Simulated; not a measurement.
# CdCN2, r2SCAN with spin-orbit coupling: a self-consistent calculation at fixed positions

Program: an electronic-structure code (development build), plane waves with its own PAW datasets. The cell is strained, with displaced atoms. It was generated, and needn't be a real material.

## Input

Lengths are in Å, energies in eV and positions fractional. Keys for the starting density, mixing and convergence are left out.

```yaml
crystal:
  lattice:
    - [3.584036, -0.038926, -0.045886]
    - [-1.825729, 3.102677, -0.007388]
    - [-0.040563, -2.103587, 5.050661]
  atoms:
    - { symbol: Cd, position: [0.981647, 0.990126, 0.986201] }
    - { symbol: C, position: [0.514839, 0.007911, 0.510383] }
    - { symbol: "N", position: [0.414743, 0.822301, 0.24488] }
    - { symbol: "N", position: [0.580046, 0.156701, 0.754165] }
kpoints:
  mp_grid: { grid: [6, 6, 4], shift: [0.0, 0.0, 0.0] }
magnetization:
  noncollinear: true
  spin_orbit: true
scf:
  occupations: { method: fermi_dirac }
hamiltonian:
  pseudopotentials: { kind: paw_fr }
  xc: r2scan
basis:
  ecutwfc: 500
```

## Result

- Free energy: -9280.9741 eV per cell, -2320.2435 eV per atom (its zero depends on the PAW datasets)
- Energy extrapolated to zero smearing: -9280.9741 eV per cell
- Valence electrons: 34
- k-points at the start of the run: 76
- Spin: spinor wavefunctions, with every site's spin moment under 0.01 μB

Electrons near each atom are the smooth valence density's integral over a sphere (radii in Å: Cd 1.40, C 1.06, N 1.02). The spheres may overlap, only waves up to 11 Å⁻¹ are summed, and the values aren't ionic charges.

| Atom | Electrons |
|---|---|
| Cd 1 | 18.59 |
| C 2 | 4.86 |
| N 3 | 5.10 |
| N 4 | 5.34 |

Long-wave Fourier components of the smooth valence density, as the integral over the cell of the density times exp(-iG·r), in electrons:

| h k l | d, Å | Re | Im |
|---|---|---|---|
| 0 0 1 | 5.029 | 14.1 | 1.60 |
| 1 -1 0 | 3.070 | 5.42 | 1.10 |
| 0 1 -1 | 3.032 | 5.50 | -0.76 |
| 1 0 0 | 2.988 | 5.29 | 1.66 |
| 1 -1 1 | 2.877 | 18.1 | 1.43 |
| 1 0 -1 | 2.874 | 18.2 | 0.39 |
| 0 1 0 | 2.834 | 18.1 | 0.90 |
| 0 0 2 | 2.514 | 7.39 | 1.79 |
| 1 -1 -1 | 2.422 | 10.1 | -0.16 |
| 0 1 -2 | 2.410 | 9.86 | -1.28 |
| 1 0 1 | 2.344 | 9.58 | 1.91 |
| 1 0 -2 | 2.186 | 13.3 | -0.67 |
| 1 -1 2 | 2.158 | 12.9 | 2.40 |
| 0 1 1 | 2.135 | 12.8 | 1.98 |

This state isn't known to be the ground state.
